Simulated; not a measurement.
# Au5Hf5, PBE: a self-consistent calculation at fixed positions

Program: an electronic-structure code (development build), plane waves with its own PAW datasets. The cell is a slab in vacuum. It was generated, and needn't be a real material.

## Input

Lengths are in Å, energies in eV and positions fractional. Keys for the starting density, mixing and convergence are left out.

```yaml
crystal:
  lattice:
    - [5.001896, 0.0, 0.0]
    - [-0.173251, -3.367378, 0.0]
    - [0.0, 0.0, 26.43178315]
  atoms:
    - { symbol: Au, position: [0.750993, 0.497904, 0.32274551] }
    - { symbol: Au, position: [0.289834, 0.550349, 0.41424879] }
    - { symbol: Au, position: [0.738779, 0.528855, 0.49338302] }
    - { symbol: Au, position: [0.285938, 0.63639, 0.5945374] }
    - { symbol: Au, position: [0.813671, 0.583474, 0.67841746] }
    - { symbol: Hf, position: [0.246984, 0.037579, 0.32158254] }
    - { symbol: Hf, position: [0.742814, 0.140996, 0.41767608] }
    - { symbol: Hf, position: [0.28081, 0.068046, 0.49399146] }
    - { symbol: Hf, position: [0.734099, 0.134702, 0.58200815] }
    - { symbol: Hf, position: [0.232579, 0.05787, 0.67243395] }
kpoints:
  mp_grid: { grid: [4, 5, 1], shift: [0.0, 0.5, 0.0] }
magnetization:
  spin_polarized: false
scf:
  occupations: { method: fermi_dirac, width: 0.0108 }
  lower_state_search: "off"
hamiltonian:
  pseudopotentials: { kind: paw }
  xc: pbe
efield:
  axis: 3
  dipole_correction: true
basis:
  ecutwfc: 420
```

## Result

- Free energy: -144352.4432 eV per cell, -14435.2443 eV per atom (its zero depends on the PAW datasets)
- Energy extrapolated to zero smearing: -144352.4408 eV per cell
- Valence electrons: 225
- k-points at the start of the run: 11
- Spin: not polarised

Electrons near each atom are the smooth valence density's integral over a sphere (radii in Å: Au 1.40, Hf 1.40). The spheres may overlap, only waves up to 11 Å⁻¹ are summed, and the values aren't ionic charges.

| Atom | Electrons |
|---|---|
| Au 1 | 17.84 |
| Au 2 | 18.11 |
| Au 3 | 18.25 |
| Au 4 | 18.08 |
| Au 5 | 17.89 |
| Hf 6 | 23.70 |
| Hf 7 | 24.16 |
| Hf 8 | 24.01 |
| Hf 9 | 23.89 |
| Hf 10 | 23.97 |

Long-wave Fourier components of the smooth valence density, as its integral over the cell times exp(-iG·r), in electrons:

| h k l | d, Å | Re | Im |
|---|---|---|---|
| 0 0 1 | 26.432 | -161 | -1.30 |
| 0 0 2 | 13.216 | 32.6 | 1.68 |
| 0 0 3 | 8.811 | 44.6 | -3.05 |
| 0 0 4 | 6.608 | -26.2 | 7.73 |
| 0 0 5 | 5.286 | -25.9 | -14.1 |
| 1 0 0 | 4.995 | -6.90 | -5.85 |
| 1 0 1 | 4.908 | 11.6 | 6.90 |
| 1 0 -1 | 4.908 | 9.05 | -6.80 |
| 1 0 2 | 4.673 | -17.9 | 4.60 |
| 1 0 -2 | 4.673 | -12.8 | 16.3 |
| 0 0 6 | 4.405 | 31.4 | 16.9 |
| 1 0 3 | 4.346 | 14.6 | -13.6 |
| 1 0 -3 | 4.346 | 10.9 | -10.4 |
| 1 0 4 | 3.985 | 1.11 | 5.20 |

This state isn't known to be the ground state.
